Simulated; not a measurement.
# Co2Pd2Si2, PBE with spin-orbit coupling: a self-consistent calculation at fixed positions

Program: an electronic-structure code (development build), plane waves with its own PAW datasets. The cell is a known structure type with other elements put in, then strained and with its atoms displaced. It was generated, and needn't be a real material.

## Input

Lengths are in Å, energies in eV and positions fractional. Keys for the starting density, mixing and convergence are left out.

```yaml
crystal:
  lattice:
    - [4.192909, 0.056384, -0.035977]
    - [0.067768, 5.193093, 0.042112]
    - [-0.037042, 0.025498, 3.140042]
  atoms:
    - { symbol: Co, position: [0.247013, 0.005324, 0.252752], spin: 3, spin_axis: [-0.0118, 0.00812, 0.9999] }
    - { symbol: Co, position: [0.763502, 0.502252, 0.756946], spin: 3, spin_axis: [-0.0118, 0.00812, 0.9999] }
    - { symbol: Pd, position: [0.053181, 0.369277, 0.24133], spin: 1, spin_axis: [-0.0118, 0.00812, 0.9999] }
    - { symbol: Pd, position: [0.952963, 0.868976, 0.751954], spin: 1, spin_axis: [-0.0118, 0.00812, 0.9999] }
    - { symbol: Si, position: [0.45555, 0.626187, 0.232924] }
    - { symbol: Si, position: [0.560245, 0.116462, 0.748019] }
kpoints:
  mp_grid: { grid: [4, 4, 6], shift: [0.5, 0.5, 0.5] }
magnetization:
  noncollinear: true
  spin_orbit: true
scf:
  occupations: { method: gaussian, width: 0.0472 }
hamiltonian:
  pseudopotentials: { kind: paw_fr }
  xc: pbe
basis:
  ecutwfc: 420
```

## Result

- Free energy: -25466.7069 eV per cell, -4244.4512 eV per atom (its zero depends on the PAW datasets)
- Energy extrapolated to zero smearing: -25466.7038 eV per cell
- Valence electrons: 78
- k-points at the start of the run: 96
- Spin: spinor wavefunctions, with every site's spin moment under 0.01 μB

Electrons near each atom are the smooth valence density's integral over a sphere (radii in Å: Co 1.39, Pd 1.40, Si 1.40). The spheres may overlap, only waves up to 11 Å⁻¹ are summed, and the values aren't ionic charges.

| Atom | Electrons |
|---|---|
| Co 1 | 18.78 |
| Co 2 | 18.83 |
| Pd 3 | 18.46 |
| Pd 4 | 18.39 |
| Si 5 | 4.43 |
| Si 6 | 4.55 |

Long-wave Fourier components of the smooth valence density, as its integral over the cell times exp(-iG·r), in electrons:

| h k l | d, Å | Re | Im |
|---|---|---|---|
| 0 1 0 | 5.191 | 0.09 | -0.15 |
| 1 0 0 | 4.191 | 24.4 | -0.36 |
| 1 1 0 | 3.304 | -6.48 | -20.6 |
| 1 -1 0 | 3.219 | 4.80 | -20.5 |
| 0 0 1 | 3.139 | 1.26 | 0.02 |
| 0 1 1 | 2.706 | -16.1 | -8.58 |
| 0 1 -1 | 2.667 | 13.8 | 8.14 |
| 0 2 0 | 2.596 | 22.1 | 18.0 |
| 1 0 -1 | 2.538 | 30.2 | -0.37 |
| 1 0 1 | 2.488 | -28.6 | 1.44 |
| 1 1 -1 | 2.283 | 12.2 | -10.9 |
| 1 -1 -1 | 2.277 | -12.9 | -9.43 |
| 1 1 1 | 2.269 | -12.8 | 9.97 |
| 1 2 0 | 2.234 | -0.29 | 16.8 |

This state isn't known to be the ground state.
